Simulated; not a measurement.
# MgCl2O2H4, r2SCAN: a self-consistent calculation at fixed positions

Program: an electronic-structure code (development build), plane waves with its own PAW datasets. The cell is strained, with displaced atoms. It was generated, and needn't be a real material.

## Input

Lengths are in Å, energies in eV and positions fractional. Keys for the starting density, mixing and convergence are left out.

```yaml
crystal:
  lattice:
    - [3.844329, 4.425021, 0.0171]
    - [3.795081, -4.38246, -0.02481]
    - [0.5913, -0.014394, -3.745159]
  atoms:
    - { symbol: Mg, position: [0.976889, 0.003228, 0.965343] }
    - { symbol: Cl, position: [0.235525, 0.240242, 0.429668] }
    - { symbol: Cl, position: [0.774191, 0.760068, 0.543949] }
    - { symbol: O, position: [0.2472, 0.782014, 0.982537] }
    - { symbol: O, position: [0.761543, 0.238241, 0.998822] }
    - { symbol: H, position: [0.389808, 0.772429, 0.850747] }
    - { symbol: H, position: [0.213601, 0.600202, 0.144359] }
    - { symbol: H, position: [0.618066, 0.220217, 0.122764] }
    - { symbol: H, position: [0.78978, 0.393599, 0.842915] }
kpoints:
  mp_grid: { grid: [3, 3, 5], shift: [0.5, 0.0, 0.0] }
magnetization:
  spin_polarized: false
scf:
  occupations: { method: methfessel_paxton, width: 0.0266 }
  lower_state_search: "off"
hamiltonian:
  pseudopotentials: { kind: paw }
  xc: r2scan
basis:
  ecutwfc: 500
```

## Result

- Free energy: -5301.5922 eV per cell, -589.0658 eV per atom (its zero depends on the PAW datasets)
- Energy extrapolated to zero smearing: -5301.5922 eV per cell
- Valence electrons: 40
- k-points at the start of the run: 23
- Spin: not polarised

Electrons near each atom are the smooth valence density's integral over a sphere (radii in Å: Mg 1.40, Cl 1.28, O 0.95, H 0.66). The spheres may overlap, only waves up to 11 Å⁻¹ are summed, and the values aren't ionic charges.

| Atom | Electrons |
|---|---|
| Mg 1 | 9.06 |
| Cl 2 | 6.24 |
| Cl 3 | 6.26 |
| O 4 | 5.92 |
| O 5 | 6.08 |
| H 6 | 1.11 |
| H 7 | 0.69 |
| H 8 | 1.20 |
| H 9 | 0.94 |

Long-wave Fourier components of the smooth valence density, as its integral over the cell times exp(-iG·r), in electrons:

| h k l | d, Å | Re | Im |
|---|---|---|---|
| 1 0 0 | 5.765 | 9.72 | 1.14 |
| 0 1 0 | 5.694 | 9.96 | -0.28 |
| 1 -1 0 | 4.403 | 5.67 | 0.74 |
| 1 1 0 | 3.772 | 9.79 | 0.33 |
| 0 0 1 | 3.744 | 10.4 | 1.63 |
| 0 1 1 | 3.325 | 4.06 | 1.09 |
| 1 0 1 | 3.317 | 3.34 | 2.44 |
| 1 0 -1 | 2.989 | 8.50 | -0.61 |
| 0 1 -1 | 2.964 | 10.4 | -2.11 |
| 1 1 1 | 2.894 | 22.7 | 2.45 |
| 2 0 0 | 2.883 | -9.37 | 2.91 |
| 1 -1 -1 | 2.866 | -9.06 | 0.60 |
| 0 2 0 | 2.847 | -8.67 | 0.78 |
| 1 -1 1 | 2.839 | -8.91 | 1.46 |

This state isn't known to be the ground state.
